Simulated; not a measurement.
# Ir4Zr2, a composed functional: a self-consistent calculation at fixed positions

Program: an electronic-structure code (development build), plane waves with its own PAW datasets. The cell is a known structure type with other elements put in, at an estimated volume. It was generated, and needn't be a real material.

## Input

Lengths are in Å, energies in eV and positions fractional. Keys for the starting density, mixing and convergence are left out.

```yaml
crystal:
  lattice:
    - [0.0, 3.553166, 3.553166]
    - [3.553166, 0.0, 3.553166]
    - [3.553166, 3.553166, 0.0]
  atoms:
    - { symbol: Ir, position: [0.625, 0.625, 0.625] }
    - { symbol: Ir, position: [0.125, 0.625, 0.625] }
    - { symbol: Ir, position: [0.625, 0.625, 0.125] }
    - { symbol: Ir, position: [0.625, 0.125, 0.625] }
    - { symbol: Zr, position: [0.0, 0.0, 0.0] }
    - { symbol: Zr, position: [0.25, 0.25, 0.25] }
kpoints:
  mp_grid: { grid: [3, 3, 3], shift: [0, 0, 0] }
magnetization:
  spin_polarized: false
scf:
  occupations: { method: cold, width: 0.0347 }
hamiltonian:
  pseudopotentials: { kind: paw }
  xc:
    exchange: pbe
    correlation: pbe
    exx: { coeff: 0.315, omega: 0.123 }
basis:
  ecutwfc: 420
```

## Result

The hybrid ran on the mesh above. Its free energy and density were then corrected to a 5×5×5 mesh, by adding the change that a PBE run showed between the two meshes.

- Free energy: -56126.6010 eV per cell, -9354.4335 eV per atom (its zero depends on the PAW datasets)
- Valence electrons: 92
- k-points at the start of the run: 4
- Spin: not polarised

Electrons near each atom are the smooth valence density's integral over a sphere (radii in Å: Ir 1.40, Zr 1.40). The spheres may overlap, only waves up to 11 Å⁻¹ are summed, and the values aren't ionic charges.

| Atom | Electrons |
|---|---|
| Ir 1 | 16.72 |
| Ir 2 | 16.72 |
| Ir 3 | 16.72 |
| Ir 4 | 16.72 |
| Zr 5 | 10.15 |
| Zr 6 | 10.15 |

Long-wave Fourier components of the smooth valence density, as its integral over the cell times exp(-iG·r), in electrons:

| h k l | d, Å | Re | Im |
|---|---|---|---|
| 0 0 1 | 4.103 | -9.95 | 9.95 |
| 0 1 0 | 4.103 | -9.95 | 9.95 |
| 1 0 0 | 4.103 | -9.95 | 9.95 |
| 1 1 1 | 4.103 | -9.95 | -9.95 |
| 0 1 -1 | 2.513 | 9.10 | 0.00 |
| 1 0 -1 | 2.513 | 9.10 | 0.00 |
| 1 1 2 | 2.513 | 9.10 | 0.00 |
| 1 -1 0 | 2.513 | 9.10 | 0.00 |
| 1 2 1 | 2.513 | 9.10 | 0.00 |
| 2 1 1 | 2.513 | 9.10 | 0.00 |
| 0 1 2 | 2.143 | 12.7 | 12.7 |
| 0 2 1 | 2.143 | 12.7 | 12.7 |
| 1 0 2 | 2.143 | 12.7 | 12.7 |
| 1 1 -1 | 2.143 | 12.7 | -12.7 |

This state isn't known to be the ground state.
